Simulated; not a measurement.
# SnF2NH4, PBE: a self-consistent calculation at fixed positions

Program: an electronic-structure code (development build), plane waves with its own PAW datasets. The cell is a crystal's, with a point defect. It was generated, and needn't be a real material.

## Input

Lengths are in Å, energies in eV and positions fractional. Keys for the starting density, mixing and convergence are left out.

```yaml
crystal:
  lattice:
    - [-0.04256, 3.307137, 0.000532]
    - [5.40035, -1.72361, 0.007417]
    - [1.366491, -0.018679, -4.88775]
  atoms:
    - { symbol: Sn, position: [0.007755, 0.998673, 0.009765] }
    - { symbol: F, position: [0.878095, 0.757646, 0.734486] }
    - { symbol: F, position: [0.109925, 0.211631, 0.269264] }
    - { symbol: "N", position: [0.630352, 0.221618, 0.76631] }
    - { symbol: H, position: [0.62557, 0.238873, 0.555395] }
    - { symbol: H, position: [0.389257, 0.782306, 0.449959] }
    - { symbol: H, position: [0.705701, 0.394059, 0.783857] }
    - { symbol: H, position: [0.293573, 0.592776, 0.216613] }
kpoints:
  mp_grid: { grid: [6, 4, 4], shift: [0.0, 0.5, 0.0] }
magnetization:
  spin_polarized: false
scf:
  occupations: { method: fermi_dirac }
  lower_state_search: "off"
hamiltonian:
  pseudopotentials: { kind: paw }
  xc: pbe
basis:
  ecutwfc: 420
```

## Result

- Free energy: -8085.3715 eV per cell, -1010.6714 eV per atom (its zero depends on the PAW datasets)
- Energy extrapolated to zero smearing: -8085.3323 eV per cell
- Valence electrons: 37
- k-points at the start of the run: 48
- Spin: not polarised

Electrons near each atom are the smooth valence density's integral over a sphere (radii in Å: Sn 1.40, F 0.96, N 1.02, H 0.66). The spheres may overlap, only waves up to 11 Å⁻¹ are summed, and the values aren't ionic charges.

| Atom | Electrons |
|---|---|
| Sn 1 | 12.35 |
| F 2 | 6.64 |
| F 3 | 6.69 |
| N 4 | 5.33 |
| H 5 | 0.88 |
| H 6 | 0.41 |
| H 7 | 1.08 |
| H 8 | 0.43 |

Long-wave Fourier components of the smooth valence density, as its integral over the cell times exp(-iG·r), in electrons:

| h k l | d, Å | Re | Im |
|---|---|---|---|
| 0 1 0 | 5.181 | 12.7 | -4.05 |
| 0 0 1 | 4.890 | 8.73 | 3.72 |
| 0 1 1 | 4.155 | 2.75 | -1.25 |
| 1 -1 0 | 3.173 | 12.7 | -2.93 |
| 0 1 -1 | 3.159 | 14.2 | 0.74 |
| 1 0 0 | 3.127 | 13.1 | 2.53 |
| 1 -1 -1 | 2.768 | -2.56 | 2.95 |
| 1 0 1 | 2.736 | -3.43 | -2.96 |
| 0 2 1 | 2.595 | 6.20 | -3.70 |
| 0 2 0 | 2.591 | -5.90 | -2.67 |
| 1 -1 1 | 2.567 | 15.5 | -3.98 |
| 1 0 -1 | 2.543 | 16.3 | 2.63 |
| 0 1 2 | 2.482 | 7.98 | 2.20 |
| 0 0 2 | 2.445 | -5.75 | -0.01 |

This state isn't known to be the ground state.
